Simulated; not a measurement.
# SmB5Si, r2SCAN +U: a self-consistent calculation at fixed positions

Program: an electronic-structure code (development build), plane waves with its own PAW datasets. The cell is a crystal's, with a point defect. It was generated, and needn't be a real material.

## Input

Lengths are in Å, energies in eV and positions fractional. Keys for the starting density, mixing and convergence are left out.

```yaml
crystal:
  lattice:
    - [4.220736, 0.051055, 0.08824]
    - [0.051055, 4.357657, -0.040652]
    - [0.08824, -0.040652, 4.312775]
  atoms:
    - { symbol: Sm, position: [0.491933, 0.497698, 0.499841] }
    - { symbol: B, position: [0.998869, 0.995553, 0.28748] }
    - { symbol: Si, position: [0.000218, 0.003964, 0.709221] }
    - { symbol: B, position: [0.306841, 0.001285, 0.981318] }
    - { symbol: B, position: [0.711293, 0.98631, 0.009963] }
    - { symbol: B, position: [0.993441, 0.302186, 0.000204] }
    - { symbol: B, position: [0.001868, 0.675858, 0.998013] }
kpoints:
  mp_grid: { grid: [4, 4, 4], shift: [0.5, 0.0, 0.0] }
magnetization:
  spin_polarized: false
scf:
  occupations: { method: fermi_dirac }
hamiltonian:
  pseudopotentials: { kind: paw }
  xc: r2scan
  hubbard:
    projectors: all-electron-ortho-atomic
    sites: [{ species: Sm, l: f, u_eff: 3.43 }]
basis:
  ecutwfc: 500
```

## Result

- Free energy: -9674.3225 eV per cell, -1382.0461 eV per atom (its zero depends on the PAW datasets)
- Energy extrapolated to zero smearing: -9674.3038 eV per cell
- Valence electrons: 35
- k-points at the start of the run: 32
- Spin: not polarised

Electrons near each atom are the smooth valence density's integral over a sphere (radii in Å: Sm 1.40, B 1.15, Si 1.40). The spheres may overlap, only waves up to 11 Å⁻¹ are summed, and the values aren't ionic charges.

| Atom | Electrons |
|---|---|
| Sm 1 | 13.76 |
| B 2 | 3.49 |
| Si 3 | 5.36 |
| B 4 | 3.46 |
| B 5 | 3.63 |
| B 6 | 3.56 |
| B 7 | 3.41 |

Eigenvalues of the Hubbard occupation matrices (for one spin):

- Sm 1 4f: 0.00 0.00 0.01 0.01 0.96 0.97 0.98

Long-wave Fourier components of the smooth valence density, as its integral over the cell times exp(-iG·r), in electrons:

| h k l | d, Å | Re | Im |
|---|---|---|---|
| 0 1 0 | 4.356 | -4.55 | -0.11 |
| 0 0 1 | 4.309 | -4.15 | 0.23 |
| 1 0 0 | 4.217 | -4.19 | -0.44 |
| 0 1 -1 | 3.094 | 10.1 | 0.31 |
| 1 0 1 | 3.079 | 10.7 | 0.33 |
| 1 1 0 | 3.067 | 9.52 | 0.52 |
| 0 1 1 | 3.034 | 10.1 | -0.03 |
| 1 -1 0 | 2.994 | 9.38 | 0.49 |
| 1 0 -1 | 2.953 | 9.68 | 0.85 |
| 1 1 1 | 2.519 | -8.97 | -0.96 |
| 1 -1 1 | 2.510 | -8.91 | -0.56 |
| 1 1 -1 | 2.480 | -9.22 | -0.08 |
| 1 -1 -1 | 2.410 | -8.63 | 0.35 |
| 0 2 0 | 2.178 | 7.53 | 0.19 |

This state isn't known to be the ground state.
